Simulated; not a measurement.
# O6Pb2TeCo, PBE: a self-consistent calculation at fixed positions

Program: an electronic-structure code (development build), plane waves with its own PAW datasets. The cell is a known structure type with other elements put in, at an estimated volume. It was generated, and needn't be a real material.

## Input

Lengths are in Å, energies in eV and positions fractional. Keys for the starting density, mixing and convergence are left out.

```yaml
crystal:
  lattice:
    - [0.0, 3.949518, 3.949518]
    - [3.949518, 0.0, 3.949518]
    - [3.949518, 3.949518, 0.0]
  atoms:
    - { symbol: O, position: [0.7392, 0.2608, 0.2608] }
    - { symbol: O, position: [0.2608, 0.7392, 0.2608] }
    - { symbol: O, position: [0.2608, 0.7392, 0.7392] }
    - { symbol: O, position: [0.7392, 0.2608, 0.7392] }
    - { symbol: O, position: [0.2608, 0.2608, 0.7392] }
    - { symbol: O, position: [0.7392, 0.7392, 0.2608] }
    - { symbol: Pb, position: [0.25, 0.25, 0.25] }
    - { symbol: Pb, position: [0.75, 0.75, 0.75] }
    - { symbol: Te, position: [0.5, 0.5, 0.5] }
    - { symbol: Co, position: [0.0, 0.0, 0.0], spin: 3.0 }
kpoints:
  mp_grid: { grid: [4, 4, 4], shift: [0.0, 0.0, 0.0] }
magnetization:
  spin_polarized: true
  magnetic_field: 19.27
scf:
  occupations: { method: fermi_dirac }
hamiltonian:
  pseudopotentials: { kind: paw }
  xc: pbe
basis:
  ecutwfc: 420
```

## Result

- Free energy: -39317.5896 eV per cell, -3931.7590 eV per atom (its zero depends on the PAW datasets)
- Energy extrapolated to zero smearing: -39317.5530 eV per cell
- Valence electrons: 97
- k-points at the start of the run: 36 (the crystal's symmetry wasn't imposed)
- Spin: collinear
- Total spin moment of the cell: about 3.0 μB

Electrons near each atom are the smooth valence density's integral over a sphere (radii in Å: O 0.95, Pb 1.40, Te 1.40, Co 1.39). The spheres may overlap, only waves up to 11 Å⁻¹ are summed, and the values aren't ionic charges. The spin moments are the program's own, from other spheres that don't overlap.

| Atom | Electrons | Spin moment, μB |
|---|---|---|
| O 1 | 5.77 | 0.05 |
| O 2 | 5.77 | 0.05 |
| O 3 | 5.77 | 0.05 |
| O 4 | 5.77 | 0.05 |
| O 5 | 5.77 | 0.05 |
| O 6 | 5.77 | 0.05 |
| Pb 7 | 11.78 | 0.00 |
| Pb 8 | 11.78 | 0.00 |
| Te 9 | 15.77 | 0.02 |
| Co 10 | 16.59 | 2.46 |

Long-wave Fourier components of the smooth valence density, as its integral over the cell times exp(-iG·r), in electrons:

| h k l | d, Å | Re | Im |
|---|---|---|---|
| 0 1 0 | 4.561 | 0.35 | 0.00 |
| 1 0 0 | 4.561 | 0.36 | 0.00 |
| 1 1 1 | 4.561 | 0.35 | 0.00 |
| 0 0 1 | 4.561 | 0.35 | 0.00 |
| 0 1 1 | 3.950 | 16.7 | 0.00 |
| 1 0 1 | 3.950 | 16.7 | 0.00 |
| 1 1 0 | 3.950 | 16.7 | 0.00 |
| 1 1 2 | 2.793 | 25.9 | 0.00 |
| 1 2 1 | 2.793 | 25.9 | 0.00 |
| 1 -1 0 | 2.793 | 26.0 | 0.00 |
| 2 1 1 | 2.793 | 26.0 | 0.00 |
| 0 1 -1 | 2.793 | 25.9 | 0.00 |
| 1 0 -1 | 2.793 | 26.0 | 0.00 |
| 0 2 1 | 2.382 | 4.04 | 0.00 |

This state isn't known to be the ground state.
